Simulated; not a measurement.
# CaCd2, a composed functional: a self-consistent calculation at fixed positions

Program: an electronic-structure code (development build), plane waves with its own PAW datasets. The cell is a known structure type with other elements put in, at an estimated volume. It was generated, and needn't be a real material.

## Input

Lengths are in Å, energies in eV and positions fractional. Keys for the starting density, mixing and convergence are left out.

```yaml
crystal:
  lattice:
    - [4.782041, 0.0, 0.0]
    - [0.0, 4.782041, 0.0]
    - [0.0, 0.0, 3.1502]
  atoms:
    - { symbol: Ca, position: [0.0, 0.0, 0.0] }
    - { symbol: Cd, position: [0.0, 0.5, 0.5] }
    - { symbol: Cd, position: [0.5, 0.0, 0.5] }
kpoints:
  mp_grid: { grid: [2, 2, 4], shift: [0, 0, 0] }
magnetization:
  spin_polarized: false
scf:
  occupations: { method: fermi_dirac, width: 0.1208 }
hamiltonian:
  pseudopotentials: { kind: paw }
  xc: { exchange: pbe, correlation: pbe, exx: { coeff: 0.179 } }
basis:
  ecutwfc: 420
```

## Result

The hybrid ran on the mesh above. Its free energy and density were then corrected to a 4×4×6 mesh, by adding the change that a PBE run showed between the two meshes.

- Free energy: -18329.1053 eV per cell, -6109.7018 eV per atom (its zero depends on the PAW datasets)
- Valence electrons: 50
- k-points at the start of the run: 9
- Spin: not polarised

Electrons near each atom are the smooth valence density's integral over a sphere (radii in Å: Ca 1.40, Cd 1.40). The spheres may overlap, only waves up to 11 Å⁻¹ are summed, and the values aren't ionic charges.

| Atom | Electrons |
|---|---|
| Ca 1 | 8.79 |
| Cd 2 | 18.86 |
| Cd 3 | 18.86 |

Long-wave Fourier components of the smooth valence density, as its integral over the cell times exp(-iG·r), in electrons:

| h k l | d, Å | Re | Im |
|---|---|---|---|
| 0 1 0 | 4.782 | 7.55 | 0.00 |
| 1 0 0 | 4.782 | 7.55 | 0.00 |
| 1 1 0 | 3.381 | -22.7 | 0.00 |
| 1 -1 0 | 3.381 | -22.7 | 0.00 |
| 0 0 1 | 3.150 | -22.0 | 0.00 |
| 0 1 1 | 2.631 | 4.91 | 0.00 |
| 0 1 -1 | 2.631 | 4.91 | 0.00 |
| 1 0 1 | 2.631 | 4.91 | 0.00 |
| 1 0 -1 | 2.631 | 4.91 | 0.00 |
| 0 2 0 | 2.391 | 26.9 | 0.00 |
| 2 0 0 | 2.391 | 26.9 | 0.00 |
| 1 1 1 | 2.305 | 26.0 | 0.00 |
| 1 1 -1 | 2.305 | 26.0 | 0.00 |
| 1 -1 1 | 2.305 | 26.0 | 0.00 |

This state isn't known to be the ground state.
